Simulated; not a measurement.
# Co2Pd2Sr, r2SCANh: a self-consistent calculation at fixed positions

Program: an electronic-structure code (development build), plane waves with its own PAW datasets. The cell is a known structure type with other elements put in, then strained and with its atoms displaced. It was generated, and needn't be a real material.

## Input

Lengths are in Å, energies in eV and positions fractional. Keys for the starting density, mixing and convergence are left out.

```yaml
crystal:
  lattice:
    - [-0.013642, 4.151051, 0.025657]
    - [4.050773, -0.013642, -0.015232]
    - [2.036018, 2.039306, -4.64766]
  atoms:
    - { symbol: Co, position: [0.36538, 0.440741, 0.212739], spin: 3.0 }
    - { symbol: Co, position: [0.602463, 0.605032, 0.777383], spin: 3.0 }
    - { symbol: Pd, position: [0.749939, 0.263335, 0.532249], spin: 1.0 }
    - { symbol: Pd, position: [0.218251, 0.750633, 0.502182], spin: 1.0 }
    - { symbol: Sr, position: [0.922315, 0.960822, 0.069757] }
kpoints:
  mp_grid: { grid: [3, 3, 2], shift: [0, 0, 0] }
magnetization:
  spin_polarized: true
scf:
  occupations: { method: fermi_dirac }
hamiltonian:
  pseudopotentials: { kind: paw }
  xc: r2scanh
basis:
  ecutwfc: 500
```

## Result

The hybrid ran on the mesh above. Its free energy and density were then corrected to a 5×5×4 mesh, by adding the change that an r2SCAN run showed between the two meshes.

- Free energy: -27785.1132 eV per cell, -5557.0226 eV per atom (its zero depends on the PAW datasets)
- Valence electrons: 80
- k-points at the start of the run: 10
- Spin: collinear
- Total spin moment of the cell: about 4.2 μB

Electrons near each atom are the smooth valence density's integral over a sphere (radii in Å: Co 1.39, Pd 1.40, Sr 1.40). The spheres may overlap, only waves up to 11 Å⁻¹ are summed, and the values aren't ionic charges. The spin moments are the program's own, from other spheres that don't overlap.

| Atom | Electrons | Spin moment, μB |
|---|---|---|
| Co 1 | 17.11 | 2.02 |
| Co 2 | 17.26 | 2.09 |
| Pd 3 | 17.70 | 0.25 |
| Pd 4 | 17.66 | 0.24 |
| Sr 5 | 8.28 | -0.06 |

Long-wave Fourier components of the smooth valence density, as its integral over the cell times exp(-iG·r), in electrons:

| h k l | d, Å | Re | Im |
|---|---|---|---|
| 0 0 1 | 4.652 | -17.2 | 0.42 |
| 1 0 0 | 3.808 | -12.5 | 0.97 |
| 1 0 1 | 3.773 | -21.7 | -2.63 |
| 0 1 1 | 3.724 | -8.80 | 0.40 |
| 0 1 0 | 3.704 | -19.2 | 4.90 |
| 1 -1 0 | 2.909 | 5.23 | 3.66 |
| 1 1 1 | 2.889 | 6.78 | 2.14 |
| 1 0 -1 | 2.500 | 13.6 | 3.65 |
| 1 -1 -1 | 2.482 | 21.2 | 7.01 |
| 0 1 2 | 2.471 | 12.0 | -2.04 |
| 1 0 2 | 2.470 | 17.7 | -0.47 |
| 1 1 0 | 2.458 | 28.6 | 3.10 |
| 0 1 -1 | 2.454 | 8.33 | 0.94 |
| 1 1 2 | 2.451 | 23.7 | -3.37 |

This state isn't known to be the ground state.
